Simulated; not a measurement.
# Cr2Si2K2S8, r2SCAN: a self-consistent calculation at fixed positions

Program: an electronic-structure code (development build), plane waves with its own PAW datasets. The cell is a known structure type with other elements put in, at an estimated volume. It was generated, and needn't be a real material.

## Input

Lengths are in Å, energies in eV and positions fractional. Keys for the starting density, mixing and convergence are left out.

```yaml
crystal:
  lattice:
    - [6.217394, 0.0, 0.0]
    - [0.0, 6.36833, 0.0]
    - [-2.537715, 0.0, 7.88985]
  atoms:
    - { symbol: Cr, position: [0.27007, 0.21137, 0.44926] }
    - { symbol: Cr, position: [0.72993, 0.71137, 0.55074] }
    - { symbol: Si, position: [0.7165, 0.1785, 0.32] }
    - { symbol: Si, position: [0.2835, 0.6785, 0.68] }
    - { symbol: K, position: [0.2251, 0.1914, 0.934] }
    - { symbol: K, position: [0.7749, 0.6914, 0.066] }
    - { symbol: S, position: [0.4811, 0.9418, 0.7095] }
    - { symbol: S, position: [0.5189, 0.4418, 0.2905] }
    - { symbol: S, position: [0.5205, 0.4424, 0.7267] }
    - { symbol: S, position: [0.4795, 0.9424, 0.2733] }
    - { symbol: S, position: [0.9116, 0.1777, 0.1645] }
    - { symbol: S, position: [0.0884, 0.6777, 0.8355] }
    - { symbol: S, position: [0.0858, 0.6324, 0.4343] }
    - { symbol: S, position: [0.9142, 0.1324, 0.5657] }
kpoints:
  mp_grid: { grid: [3, 3, 3], shift: [0.5, 0.5, 0.5] }
magnetization:
  spin_polarized: false
scf:
  occupations: { method: cold, width: 0.0153 }
  lower_state_search: "off"
hamiltonian:
  pseudopotentials: { kind: paw }
  xc: r2scan
basis:
  ecutwfc: 500
```

## Result

- Free energy: -18381.8974 eV per cell, -1312.9927 eV per atom (its zero depends on the PAW datasets)
- Energy extrapolated to zero smearing: -18381.8975 eV per cell
- Valence electrons: 102
- k-points at the start of the run: 10
- Spin: not polarised

Electrons near each atom are the smooth valence density's integral over a sphere (radii in Å: Cr 1.40, Si 1.40, K 1.40, S 1.32). The spheres may overlap, only waves up to 11 Å⁻¹ are summed, and the values aren't ionic charges.

| Atom | Electrons |
|---|---|
| Cr 1 | 12.66 |
| Cr 2 | 12.66 |
| Si 3 | 4.64 |
| Si 4 | 4.64 |
| K 5 | 7.84 |
| K 6 | 7.84 |
| S 7 | 5.45 |
| S 8 | 5.45 |
| S 9 | 5.44 |
| S 10 | 5.44 |
| S 11 | 5.49 |
| S 12 | 5.49 |
| S 13 | 5.42 |
| S 14 | 5.42 |

Long-wave Fourier components of the smooth valence density, as its integral over the cell times exp(-iG·r), in electrons:

| h k l | d, Å | Re | Im |
|---|---|---|---|
| 0 0 1 | 7.890 | -21.3 | 0.00 |
| 1 0 0 | 5.919 | -4.54 | 0.00 |
| 1 0 -1 | 5.635 | 0.60 | 0.00 |
| 0 1 1 | 4.955 | -10.1 | -2.85 |
| 0 1 -1 | 4.955 | 10.1 | 2.85 |
| 1 1 0 | 4.335 | -22.1 | -5.35 |
| 1 -1 0 | 4.335 | 22.1 | -5.35 |
| 1 1 -1 | 4.220 | 7.93 | -1.32 |
| 1 -1 -1 | 4.220 | -7.93 | -1.32 |
| 1 0 1 | 4.162 | 8.71 | 0.00 |
| 0 0 2 | 3.945 | 10.9 | 0.00 |
| 1 0 -2 | 3.876 | -10.6 | 0.00 |
| 1 1 1 | 3.484 | 6.31 | -0.45 |
| 1 -1 1 | 3.484 | -6.31 | -0.45 |

This state isn't known to be the ground state.
